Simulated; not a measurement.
# N8Zn4Ge4, r2SCAN: a self-consistent calculation at fixed positions

Program: an electronic-structure code (development build), plane waves with its own PAW datasets. The cell matches entry 1528213 of the Crystallography Open Database, at 1.009 times its volume per atom.

## Input

Lengths are in Å, energies in eV and positions fractional. Keys for the starting density, mixing and convergence are left out.

```yaml
crystal:
  lattice:
    - [5.470762, 0.0, 0.0]
    - [0.0, 6.460795, 0.0]
    - [0.0, 0.0, 5.209963]
  atoms:
    - { symbol: "N", position: [0.07, 0.115, 0.365] }
    - { symbol: "N", position: [0.93, 0.885, 0.865] }
    - { symbol: "N", position: [0.43, 0.615, 0.865] }
    - { symbol: "N", position: [0.57, 0.385, 0.365] }
    - { symbol: Zn, position: [0.083, 0.62, 0.0] }
    - { symbol: Zn, position: [0.917, 0.38, 0.5] }
    - { symbol: Zn, position: [0.417, 0.12, 0.5] }
    - { symbol: Zn, position: [0.583, 0.88, 0.0] }
    - { symbol: Ge, position: [0.083, 0.125, 0.0] }
    - { symbol: Ge, position: [0.917, 0.875, 0.5] }
    - { symbol: Ge, position: [0.417, 0.625, 0.5] }
    - { symbol: Ge, position: [0.583, 0.375, 0.0] }
    - { symbol: "N", position: [0.095, 0.64, 0.385] }
    - { symbol: "N", position: [0.905, 0.36, 0.885] }
    - { symbol: "N", position: [0.405, 0.14, 0.885] }
    - { symbol: "N", position: [0.595, 0.86, 0.385] }
kpoints:
  mp_grid: { grid: [4, 3, 4], shift: [0.5, 0.0, 0.0] }
magnetization:
  spin_polarized: false
scf:
  occupations: { method: methfessel_paxton, width: 0.0125 }
  lower_state_search: "off"
hamiltonian:
  pseudopotentials: { kind: paw }
  xc: r2scan
basis:
  ecutwfc: 500
```

## Result

- Free energy: -33597.9601 eV per cell, -2099.8725 eV per atom (its zero depends on the PAW datasets)
- Energy extrapolated to zero smearing: -33597.9601 eV per cell
- Valence electrons: 144
- k-points at the start of the run: 12
- Spin: not polarised

Electrons near each atom are the smooth valence density's integral over a sphere (radii in Å: N 1.02, Zn 1.40, Ge 1.40). The spheres may overlap, only waves up to 11 Å⁻¹ are summed, and the values aren't ionic charges.

| Atom | Electrons |
|---|---|
| N 1 | 5.02 |
| N 2 | 5.02 |
| N 3 | 5.02 |
| N 4 | 5.02 |
| Zn 5 | 11.89 |
| Zn 6 | 11.89 |
| Zn 7 | 11.89 |
| Zn 8 | 11.89 |
| Ge 9 | 14.06 |
| Ge 10 | 14.06 |
| Ge 11 | 14.06 |
| Ge 12 | 14.06 |
| N 13 | 5.05 |
| N 14 | 5.05 |
| N 15 | 5.05 |
| N 16 | 5.05 |

Long-wave Fourier components of the smooth valence density, as its integral over the cell times exp(-iG·r), in electrons:

| h k l | d, Å | Re | Im |
|---|---|---|---|
| 1 1 0 | 4.175 | 5.10 | 0.00 |
| 1 -1 0 | 4.175 | 5.10 | 0.00 |
| 0 1 1 | 4.056 | 0.22 | -6.92 |
| 0 1 -1 | 4.056 | -0.22 | -6.92 |
| 1 1 1 | 3.258 | -0.10 | -2.10 |
| 1 1 -1 | 3.258 | 0.10 | -2.10 |
| 1 -1 1 | 3.258 | -0.10 | -2.10 |
| 1 -1 -1 | 3.258 | 0.10 | -2.10 |
| 0 2 0 | 3.230 | 1.29 | 0.00 |
| 1 2 0 | 2.782 | -47.2 | 0.00 |
| 1 -2 0 | 2.782 | 47.2 | 0.00 |
| 2 0 0 | 2.735 | 47.5 | 0.00 |
| 0 0 2 | 2.605 | 66.4 | 24.5 |
| 2 1 0 | 2.519 | -0.37 | 0.00 |

This state isn't known to be the ground state.
